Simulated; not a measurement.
# Hf6Si6Ni4, r2SCAN: a self-consistent calculation at fixed positions

Program: an electronic-structure code (development build), plane waves with its own PAW datasets. The cell is strained, with displaced atoms. It was generated, and needn't be a real material.

## Input

Lengths are in Å, energies in eV and positions fractional. Keys for the starting density, mixing and convergence are left out.

```yaml
crystal:
  lattice:
    - [3.760147, -0.043545, 0.012964]
    - [1.936122, -4.810135, -0.008167]
    - [-0.044002, -0.03863, -12.704613]
  atoms:
    - { symbol: Hf, position: [0.111164, 0.772394, 0.752406] }
    - { symbol: Hf, position: [0.848708, 0.307407, 0.248036] }
    - { symbol: Si, position: [0.857314, 0.316034, 0.755373] }
    - { symbol: Si, position: [0.18331, 0.663741, 0.247127] }
    - { symbol: Si, position: [0.105822, 0.780711, 0.956951] }
    - { symbol: Si, position: [0.875116, 0.202172, 0.456004] }
    - { symbol: Si, position: [0.905095, 0.240255, 0.050467] }
    - { symbol: Si, position: [0.094278, 0.793139, 0.534323] }
    - { symbol: Ni, position: [0.752238, 0.566392, 0.920147] }
    - { symbol: Ni, position: [0.260135, 0.422549, 0.41141] }
    - { symbol: Ni, position: [0.276448, 0.413142, 0.080744] }
    - { symbol: Ni, position: [0.703961, 0.552523, 0.588982] }
    - { symbol: Hf, position: [0.423421, 0.133066, 0.876473] }
    - { symbol: Hf, position: [0.586066, 0.860084, 0.38673] }
    - { symbol: Hf, position: [0.580071, 0.847381, 0.114364] }
    - { symbol: Hf, position: [0.445272, 0.142727, 0.631568] }
kpoints:
  mp_grid: { grid: [5, 4, 2], shift: [0.0, 0.5, 0.0] }
magnetization:
  spin_polarized: false
scf:
  occupations: { method: fermi_dirac }
  lower_state_search: "off"
hamiltonian:
  pseudopotentials: { kind: paw }
  xc: r2scan
basis:
  ecutwfc: 500
```

## Result

- Free energy: -121625.5596 eV per cell, -7601.5975 eV per atom (its zero depends on the PAW datasets)
- Energy extrapolated to zero smearing: -121625.4405 eV per cell
- Valence electrons: 252
- k-points at the start of the run: 20
- Spin: not polarised

Electrons near each atom are the smooth valence density's integral over a sphere (radii in Å: Hf 1.40, Si 1.40, Ni 1.38). The spheres may overlap, only waves up to 11 Å⁻¹ are summed, and the values aren't ionic charges.

| Atom | Electrons |
|---|---|
| Hf 1 | 24.17 |
| Hf 2 | 24.24 |
| Si 3 | 4.01 |
| Si 4 | 3.92 |
| Si 5 | 4.21 |
| Si 6 | 4.21 |
| Si 7 | 4.48 |
| Si 8 | 4.13 |
| Ni 9 | 18.41 |
| Ni 10 | 18.31 |
| Ni 11 | 18.54 |
| Ni 12 | 18.16 |
| Hf 13 | 24.24 |
| Hf 14 | 24.20 |
| Hf 15 | 24.15 |
| Hf 16 | 24.19 |

Long-wave Fourier components of the smooth valence density, as the integral over the cell of the density times exp(-iG·r), in electrons:

| h k l | d, Å | Re | Im |
|---|---|---|---|
| 0 0 1 | 12.704 | 2.56 | 2.72 |
| 0 0 2 | 6.352 | -4.89 | 0.22 |
| 0 1 0 | 4.787 | -7.74 | -1.76 |
| 0 1 1 | 4.489 | -8.15 | 13.9 |
| 0 1 -1 | 4.471 | 6.86 | -11.7 |
| 0 0 3 | 4.235 | 4.19 | -7.59 |
| 0 1 2 | 3.835 | -18.5 | 5.76 |
| 0 1 -2 | 3.812 | -14.4 | 0.03 |
| 1 1 0 | 3.527 | -56.3 | -2.23 |
| 1 0 0 | 3.472 | -42.7 | 6.61 |
| 1 1 -1 | 3.402 | 15.0 | -7.17 |
| 1 1 1 | 3.395 | -26.1 | 1.56 |
| 1 0 -1 | 3.357 | -17.1 | -1.95 |
| 1 0 1 | 3.342 | 22.5 | -2.08 |

This state isn't known to be the ground state. Spin polarisation was switched off, and a magnetic state may lie much lower.
